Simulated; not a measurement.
# V2Cl2O2, a composed functional: a self-consistent calculation at fixed positions

Program: an electronic-structure code (development build), plane waves with its own PAW datasets. The cell is strained, with displaced atoms. It was generated, and needn't be a real material.

## Input

Lengths are in Å, energies in eV and positions fractional. Keys for the starting density, mixing and convergence are left out.

```yaml
crystal:
  lattice:
    - [3.751986, -0.03342, -0.033209]
    - [-0.029176, 3.307201, 0.042859]
    - [-0.069492, 0.102732, 7.991232]
  atoms:
    - { symbol: V, position: [0.98437, 0.526404, 0.117976], spin: 2.0 }
    - { symbol: V, position: [0.491615, 0.998389, 0.885453], spin: 2.0 }
    - { symbol: Cl, position: [0.974946, 0.011644, 0.322677] }
    - { symbol: Cl, position: [0.486186, 0.492492, 0.672825] }
    - { symbol: O, position: [0.008689, 0.981644, 0.960143] }
    - { symbol: O, position: [0.478127, 0.496095, 0.036161] }
kpoints:
  mp_grid: { grid: [3, 3, 1], shift: [0, 0, 0] }
magnetization:
  spin_polarized: true
scf:
  occupations: { method: fermi_dirac }
  lower_state_search: full
hamiltonian:
  pseudopotentials: { kind: paw }
  xc: { preset: r2scan0, exx: 0.17 }
total_charge: -1
basis:
  ecutwfc: 500
```

## Result

The hybrid ran on the mesh above. Its free energy and density were then corrected to a 5×5×3 mesh, by adding the change that an r2SCAN run showed between the two meshes.

- Free energy: -9135.8167 eV per cell, -1522.6361 eV per atom (its zero depends on the PAW datasets)
- Valence electrons: 53
- Spin: collinear
- Total spin moment of the cell: about 5.0 μB

Electrons near each atom are the smooth valence density's integral over a sphere (radii in Å: V 1.40, Cl 1.28, O 0.95). The spheres may overlap, only waves up to 11 Å⁻¹ are summed, and the values aren't ionic charges. The spin moments are the program's own, from other spheres that don't overlap.

| Atom | Electrons | Spin moment, μB |
|---|---|---|
| V 1 | 12.82 | 1.84 |
| V 2 | 12.81 | 1.80 |
| Cl 3 | 6.43 | 0.01 |
| Cl 4 | 6.40 | 0.01 |
| O 5 | 5.89 | 0.01 |
| O 6 | 5.88 | 0.00 |

Long-wave Fourier components of the smooth valence density, as its integral over the cell times exp(-iG·r), in electrons:

| h k l | d, Å | Re | Im |
|---|---|---|---|
| 0 0 1 | 7.988 | 23.4 | -0.14 |
| 0 0 2 | 3.994 | 5.76 | -0.01 |
| 1 0 0 | 3.751 | -0.02 | -0.22 |
| 1 0 -1 | 3.418 | -1.75 | 16.4 |
| 1 0 1 | 3.373 | 1.71 | -17.6 |
| 0 1 0 | 3.306 | 0.08 | 1.50 |
| 0 1 1 | 3.083 | 0.89 | 8.55 |
| 0 1 -1 | 3.027 | -0.38 | -5.15 |
| 1 0 -2 | 2.758 | -0.97 | 5.85 |
| 1 0 2 | 2.711 | -0.08 | -7.56 |
| 0 0 3 | 2.663 | 3.18 | 0.76 |
| 0 1 2 | 2.579 | 1.02 | 23.6 |
| 0 1 -2 | 2.515 | -0.79 | -21.6 |
| 1 -1 0 | 2.502 | -1.29 | -1.77 |

This state isn't known to be the ground state. A hybrid can settle in a wrong state on a partly filled d or f shell, so these values are doubtful.
